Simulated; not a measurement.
# Li3N, r2SCAN: a self-consistent calculation at fixed positions

Program: an electronic-structure code (development build), plane waves with its own PAW datasets. The cell is strained, with displaced atoms. It was generated, and needn't be a real material.

## Input

Lengths are in Å, energies in eV and positions fractional. Keys for the starting density, mixing and convergence are left out.

```yaml
crystal:
  lattice:
    - [1.804669, 3.10167, -0.086076]
    - [-1.719161, 3.052296, -0.085877]
    - [-0.000211, -0.104776, 3.99967]
  atoms:
    - { symbol: Li, position: [0.9756, 0.014083, 0.500942] }
    - { symbol: Li, position: [0.353858, 0.339342, 0.009028] }
    - { symbol: Li, position: [0.667908, 0.675102, 0.001357] }
    - { symbol: "N", position: [0.005683, 0.9968, 0.990564] }
kpoints:
  mp_grid: { grid: [6, 6, 5], shift: [0.0, 0.0, 0.5] }
magnetization:
  spin_polarized: false
scf:
  occupations: { method: methfessel_paxton, width: 0.1051 }
  lower_state_search: "off"
hamiltonian:
  pseudopotentials: { kind: paw }
  xc: r2scan
basis:
  ecutwfc: 500
```

## Result

- Free energy: -1001.8967 eV per cell, -250.4742 eV per atom (its zero depends on the PAW datasets)
- Energy extrapolated to zero smearing: -1001.8967 eV per cell
- Valence electrons: 14
- k-points at the start of the run: 92
- Spin: not polarised

Electrons near each atom are the smooth valence density's integral over a sphere (radii in Å: Li 1.40, N 1.02). The spheres may overlap, only waves up to 11 Å⁻¹ are summed, and the values aren't ionic charges.

| Atom | Electrons |
|---|---|
| Li 1 | 3.14 |
| Li 2 | 3.55 |
| Li 3 | 3.54 |
| N 4 | 4.81 |

Long-wave Fourier components of the smooth valence density, as the integral over the cell of the density times exp(-iG·r), in electrons:

| h k l | d, Å | Re | Im |
|---|---|---|---|
| 0 0 1 | 3.995 | 6.66 | 0.14 |
| 1 0 0 | 3.094 | 3.52 | 0.29 |
| 1 1 0 | 3.073 | 3.89 | 0.26 |
| 0 1 0 | 3.020 | 3.66 | 0.00 |
| 1 1 -1 | 2.502 | -0.41 | -0.19 |
| 1 0 -1 | 2.478 | -0.63 | -0.46 |
| 0 1 -1 | 2.442 | -0.47 | 0.05 |
| 1 0 1 | 2.416 | -0.80 | 0.02 |
| 0 1 1 | 2.378 | -0.67 | 0.50 |
| 1 1 1 | 2.374 | -0.39 | 0.24 |
| 0 0 2 | 1.998 | 6.44 | 0.02 |
| 2 1 0 | 1.793 | 5.61 | -0.26 |
| 1 -1 0 | 1.761 | 5.53 | 0.20 |
| 1 2 0 | 1.750 | 5.52 | -0.45 |

This state isn't known to be the ground state.
